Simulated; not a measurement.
# Rb4Mn2Na2O8, LDA: a self-consistent calculation at fixed positions

Program: an electronic-structure code (development build), plane waves with its own PAW datasets. The cell matches entry 2206577 of the Crystallography Open Database, at 1.007 times its volume per atom.

## Input

Lengths are in Å, energies in eV and positions fractional. Keys for the starting density, mixing and convergence are left out.

```yaml
crystal:
  lattice:
    - [5.92165696, 0.0, 0.0]
    - [0.0, 5.99613123, 0.0]
    - [-0.30869235, 0.0, 7.96296372]
  atoms:
    - { symbol: Rb, position: [0.29985, 0.25, 0.50484] }
    - { symbol: Rb, position: [0.70015, 0.75, 0.49516] }
    - { symbol: Rb, position: [0.85438, 0.25, 0.82005] }
    - { symbol: Rb, position: [0.14562, 0.75, 0.17995] }
    - { symbol: Mn, position: [0.78706, 0.25, 0.25549] }
    - { symbol: Mn, position: [0.21294, 0.75, 0.74451] }
    - { symbol: Na, position: [0.3668, 0.25, 0.0259] }
    - { symbol: Na, position: [0.6332, 0.75, 0.9741] }
    - { symbol: O, position: [0.7983, 0.25, 0.4681] }
    - { symbol: O, position: [0.2017, 0.75, 0.5319] }
    - { symbol: O, position: [0.0524, 0.25, 0.1793] }
    - { symbol: O, position: [0.9476, 0.75, 0.8207] }
    - { symbol: O, position: [0.6402, 0.0223, 0.1813] }
    - { symbol: O, position: [0.3598, 0.5223, 0.8187] }
    - { symbol: O, position: [0.3598, 0.9777, 0.8187] }
    - { symbol: O, position: [0.6402, 0.4777, 0.1813] }
kpoints:
  mp_grid: { grid: [3, 3, 3], shift: [0.5, 0.0, 0.0] }
magnetization:
  spin_polarized: false
scf:
  occupations: { method: fermi_dirac }
hamiltonian:
  pseudopotentials: { kind: paw }
  xc: lda
basis:
  ecutwfc: 420
```

## Result

- Free energy: -27747.4470 eV per cell, -1734.2154 eV per atom (its zero depends on the PAW datasets)
- Energy extrapolated to zero smearing: -27747.1972 eV per cell
- Valence electrons: 132
- k-points at the start of the run: 10
- Spin: not polarised

Electrons near each atom are the smooth valence density's integral over a sphere (radii in Å: Rb 1.40, Mn 1.40, Na 1.40, O 0.95). The spheres may overlap, only waves up to 11 Å⁻¹ are summed, and the values aren't ionic charges.

| Atom | Electrons |
|---|---|
| Rb 1 | 7.46 |
| Rb 2 | 7.46 |
| Rb 3 | 7.45 |
| Rb 4 | 7.45 |
| Mn 5 | 17.17 |
| Mn 6 | 17.17 |
| Na 7 | 8.47 |
| Na 8 | 8.47 |
| O 9 | 5.62 |
| O 10 | 5.62 |
| O 11 | 5.63 |
| O 12 | 5.63 |
| O 13 | 5.62 |
| O 14 | 5.62 |
| O 15 | 5.62 |
| O 16 | 5.62 |

Long-wave Fourier components of the smooth valence density, as its integral over the cell times exp(-iG·r), in electrons:

| h k l | d, Å | Re | Im |
|---|---|---|---|
| 0 0 1 | 7.963 | 10.1 | 0.00 |
| 1 0 0 | 5.917 | -0.77 | 0.00 |
| 1 0 -1 | 4.840 | -35.9 | 0.00 |
| 0 1 1 | 4.790 | -30.6 | 0.00 |
| 0 1 -1 | 4.790 | 30.6 | 0.00 |
| 1 0 1 | 4.664 | 20.1 | 0.00 |
| 1 1 0 | 4.212 | 19.2 | 0.00 |
| 1 -1 0 | 4.212 | -19.2 | 0.00 |
| 0 0 2 | 3.982 | -15.8 | 0.00 |
| 1 1 -1 | 3.766 | -2.04 | 0.00 |
| 1 -1 -1 | 3.766 | 2.04 | 0.00 |
| 1 1 1 | 3.681 | -13.4 | 0.00 |
| 1 -1 1 | 3.681 | 13.4 | 0.00 |
| 1 0 -2 | 3.364 | -9.74 | 0.00 |

This state isn't known to be the ground state.
